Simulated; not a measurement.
# Eu2Si2Ba2S8, a composed functional: a self-consistent calculation at fixed positions

Program: an electronic-structure code (development build), plane waves with its own PAW datasets. The cell is a known structure type with other elements put in, then strained and with its atoms displaced. It was generated, and needn't be a real material.

## Input

Lengths are in Å, energies in eV and positions fractional. Keys for the starting density, mixing and convergence are left out.

```yaml
crystal:
  lattice:
    - [6.390369, 0.027965, 0.039083]
    - [0.028644, 6.541567, -0.026477]
    - [-2.55872, -0.044217, 8.038572]
  atoms:
    - { symbol: Eu, position: [0.25867, 0.204447, 0.45438] }
    - { symbol: Eu, position: [0.736544, 0.757014, 0.570319] }
    - { symbol: Si, position: [0.726541, 0.191191, 0.309603] }
    - { symbol: Si, position: [0.254917, 0.704568, 0.689805] }
    - { symbol: Ba, position: [0.210194, 0.176484, 0.885501] }
    - { symbol: Ba, position: [0.772271, 0.6829, 0.063315] }
    - { symbol: S, position: [0.493329, 0.918807, 0.700813] }
    - { symbol: S, position: [0.547949, 0.456219, 0.285819] }
    - { symbol: S, position: [0.528505, 0.463372, 0.713457] }
    - { symbol: S, position: [0.463491, 0.963397, 0.288711] }
    - { symbol: S, position: [0.85034, 0.189968, 0.138919] }
    - { symbol: S, position: [0.09663, 0.697405, 0.837432] }
    - { symbol: S, position: [0.121457, 0.622988, 0.440426] }
    - { symbol: S, position: [0.918617, 0.139839, 0.573419] }
kpoints:
  mp_grid: { grid: [3, 3, 3], shift: [0.0, 0.5, 0.5] }
magnetization:
  spin_polarized: false
scf:
  occupations: { method: fermi_dirac }
  lower_state_search: "off"
hamiltonian:
  pseudopotentials: { kind: paw }
  xc: { exchange: { b88: 0.74, slater: 0.26 }, correlation: pbe }
basis:
  ecutwfc: 420
```

## Result

- Free energy: -37638.7382 eV per cell, -2688.4813 eV per atom (its zero depends on the PAW datasets)
- Energy extrapolated to zero smearing: -37637.8366 eV per cell
- Valence electrons: 110
- k-points at the start of the run: 14
- Spin: not polarised

Electrons near each atom are the smooth valence density's integral over a sphere (radii in Å: Eu 1.40, Si 1.40, Ba 1.40, S 1.32). The spheres may overlap, only waves up to 11 Å⁻¹ are summed, and the values aren't ionic charges.

| Atom | Electrons |
|---|---|
| Eu 1 | 14.84 |
| Eu 2 | 14.98 |
| Si 3 | 4.60 |
| Si 4 | 4.73 |
| Ba 5 | 7.38 |
| Ba 6 | 7.34 |
| S 7 | 5.69 |
| S 8 | 5.49 |
| S 9 | 5.39 |
| S 10 | 5.43 |
| S 11 | 5.66 |
| S 12 | 5.74 |
| S 13 | 5.46 |
| S 14 | 5.52 |

Long-wave Fourier components of the smooth valence density, as its integral over the cell times exp(-iG·r), in electrons:

| h k l | d, Å | Re | Im |
|---|---|---|---|
| 0 0 1 | 8.054 | -26.3 | 5.27 |
| 0 1 0 | 6.541 | 4.62 | 1.62 |
| 1 0 0 | 6.101 | -4.40 | 1.34 |
| 1 0 -1 | 5.757 | 0.63 | 1.63 |
| 0 1 -1 | 5.098 | 9.12 | 0.49 |
| 0 1 1 | 5.057 | -17.1 | 0.56 |
| 1 1 0 | 4.475 | -20.9 | -5.53 |
| 1 -1 0 | 4.449 | 21.3 | -2.77 |
| 1 1 -1 | 4.346 | 13.7 | 0.91 |
| 1 -1 -1 | 4.297 | -10.1 | -9.16 |
| 1 0 1 | 4.288 | 7.69 | 5.36 |
| 0 0 2 | 4.027 | 8.23 | -2.70 |
| 1 0 -2 | 3.943 | -14.9 | -2.04 |
| 1 -1 1 | 3.587 | -13.3 | 1.58 |

This state isn't known to be the ground state.
